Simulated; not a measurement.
# Hg3Sr3O6NaS, a composed functional: a self-consistent calculation at fixed positions

Program: an electronic-structure code (development build), plane waves with its own PAW datasets. The cell is a stack of two films. It was generated, and needn't be a real material.

## Input

Lengths are in Å, energies in eV and positions fractional. Keys for the starting density, mixing and convergence are left out.

```yaml
crystal:
  lattice:
    - [3.938341, 0.006905, 0.014246]
    - [-1.96319, 3.406104, 0.007525]
    - [0.081749, 0.09706, 22.501565]
  atoms:
    - { symbol: Hg, position: [0.721531, 0.003488, 0.228775] }
    - { symbol: Hg, position: [0.283375, 0.432806, 0.776873] }
    - { symbol: Hg, position: [0.948075, 0.697605, 0.50173] }
    - { symbol: Sr, position: [0.702466, 0.058387, 0.647553] }
    - { symbol: Sr, position: [0.304003, 0.42955, 0.363815] }
    - { symbol: Sr, position: [0.908972, 0.674774, 0.093085] }
    - { symbol: O, position: [0.940135, 0.682895, 0.583922] }
    - { symbol: O, position: [0.651955, 0.060627, 0.317497] }
    - { symbol: O, position: [0.343646, 0.461163, 0.038648] }
    - { symbol: O, position: [0.99663, 0.691305, 0.419711] }
    - { symbol: O, position: [0.317896, 0.466108, 0.685711] }
    - { symbol: O, position: [0.657781, 0.068364, 0.143513] }
    - { symbol: Na, position: [0.528767, 0.910483, 0.946307] }
    - { symbol: S, position: [0.882482, 0.511445, 0.876971] }
kpoints:
  mp_grid: { grid: [5, 5, 1], shift: [0.0, 0.5, 0.5] }
magnetization:
  spin_polarized: false
scf:
  occupations: { method: fermi_dirac, width: 0.0894 }
  lower_state_search: "off"
hamiltonian:
  pseudopotentials: { kind: paw }
  xc: { exchange: { slater: 0.76, b88: 0.24 }, correlation: lda }
basis:
  ecutwfc: 420
```

## Result

- Free energy: -57042.7154 eV per cell, -4074.4797 eV per atom (its zero depends on the PAW datasets)
- Energy extrapolated to zero smearing: -57042.6017 eV per cell
- Valence electrons: 141
- k-points at the start of the run: 13
- Spin: not polarised

Electrons near each atom are the smooth valence density's integral over a sphere (radii in Å: Hg 1.40, Sr 1.40, O 0.95, Na 1.40, S 1.32). The spheres may overlap, only waves up to 11 Å⁻¹ are summed, and the values aren't ionic charges.

| Atom | Electrons |
|---|---|
| Hg 1 | 18.76 |
| Hg 2 | 18.49 |
| Hg 3 | 19.20 |
| Sr 4 | 8.19 |
| Sr 5 | 8.14 |
| Sr 6 | 8.15 |
| O 7 | 5.67 |
| O 8 | 5.59 |
| O 9 | 5.46 |
| O 10 | 5.70 |
| O 11 | 5.63 |
| O 12 | 5.61 |
| Na 13 | 8.29 |
| S 14 | 5.04 |

Long-wave Fourier components of the smooth valence density, as its integral over the cell times exp(-iG·r), in electrons:

| h k l | d, Å | Re | Im |
|---|---|---|---|
| 0 0 1 | 22.500 | -11.0 | -3.75 |
| 0 0 2 | 11.250 | -8.76 | -4.78 |
| 0 0 3 | 7.500 | -10.0 | -4.26 |
| 0 0 4 | 5.625 | 14.7 | -0.27 |
| 0 0 5 | 4.500 | -0.93 | 1.67 |
| 0 0 6 | 3.750 | -3.56 | 3.52 |
| 1 0 0 | 3.415 | 3.48 | 12.2 |
| 0 1 0 | 3.409 | -7.12 | 14.4 |
| 1 -1 0 | 3.405 | -4.56 | 18.9 |
| 1 0 1 | 3.382 | 4.12 | -2.43 |
| 0 1 1 | 3.375 | 10.5 | -40.6 |
| 1 0 -1 | 3.372 | -50.2 | -2.52 |
| 1 -1 1 | 3.368 | -1.30 | 32.0 |
| 0 1 -1 | 3.367 | 3.47 | 15.4 |

This state isn't known to be the ground state.
